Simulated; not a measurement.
# Sr2Hg6, r2SCAN: a self-consistent calculation at fixed positions

Program: an electronic-structure code (development build), plane waves with its own PAW datasets. The cell is a known structure type with other elements put in, at an estimated volume. It was generated, and needn't be a real material.

## Input

Lengths are in Å, energies in eV and positions fractional. Keys for the starting density, mixing and convergence are left out.

```yaml
crystal:
  lattice:
    - [5.426712, 0.0, 0.0]
    - [-2.713356, 4.699674, 0.0]
    - [0.0, 0.0, 9.621384]
  atoms:
    - { symbol: Sr, position: [0.3333, 0.6667, 0.25] }
    - { symbol: Sr, position: [0.6666, 0.3333, 0.75] }
    - { symbol: Hg, position: [0.0, 0.0, 0.25] }
    - { symbol: Hg, position: [0.0, 0.0, 0.75] }
    - { symbol: Hg, position: [0.3333, 0.6667, 0.5833] }
    - { symbol: Hg, position: [0.6666, 0.3333, 0.0833] }
    - { symbol: Hg, position: [0.3333, 0.6667, 0.9167] }
    - { symbol: Hg, position: [0.6667, 0.3334, 0.4167] }
kpoints:
  mp_grid: { grid: [4, 4, 2], shift: [0.0, 0.0, 0.5] }
magnetization:
  spin_polarized: false
scf:
  occupations: { method: fermi_dirac, width: 0.0765 }
  lower_state_search: "off"
hamiltonian:
  pseudopotentials: { kind: paw }
  xc: r2scan
basis:
  ecutwfc: 500
```

## Result

- Free energy: -90079.2151 eV per cell, -11259.9019 eV per atom (its zero depends on the PAW datasets)
- Energy extrapolated to zero smearing: -90079.1294 eV per cell
- Valence electrons: 140
- k-points at the start of the run: 16
- Spin: not polarised

Electrons near each atom are the smooth valence density's integral over a sphere (radii in Å: Sr 1.40, Hg 1.40). The spheres may overlap, only waves up to 11 Å⁻¹ are summed, and the values aren't ionic charges.

| Atom | Electrons |
|---|---|
| Sr 1 | 8.04 |
| Sr 2 | 8.04 |
| Hg 3 | 18.59 |
| Hg 4 | 18.59 |
| Hg 5 | 18.56 |
| Hg 6 | 18.56 |
| Hg 7 | 18.56 |
| Hg 8 | 18.56 |

Long-wave Fourier components of the smooth valence density, as its integral over the cell times exp(-iG·r), in electrons:

| h k l | d, Å | Re | Im |
|---|---|---|---|
| 0 0 2 | 4.811 | -13.6 | 0.00 |
| 0 1 0 | 4.700 | -6.74 | 0.01 |
| 1 0 0 | 4.700 | -6.74 | -0.01 |
| 1 -1 0 | 4.700 | -6.75 | -0.01 |
| 0 1 1 | 4.223 | -16.0 | 0.00 |
| 0 1 -1 | 4.223 | 16.0 | -0.01 |
| 1 0 1 | 4.223 | 16.0 | 0.00 |
| 1 0 -1 | 4.223 | -16.0 | -0.01 |
| 1 -1 1 | 4.223 | -16.0 | -0.01 |
| 1 -1 -1 | 4.223 | 16.0 | 0.01 |
| 0 1 2 | 3.362 | -35.8 | 0.00 |
| 0 1 -2 | 3.362 | -35.8 | 0.01 |
| 1 0 2 | 3.362 | -35.8 | 0.01 |
| 1 0 -2 | 3.362 | -35.8 | -0.01 |

This state isn't known to be the ground state.
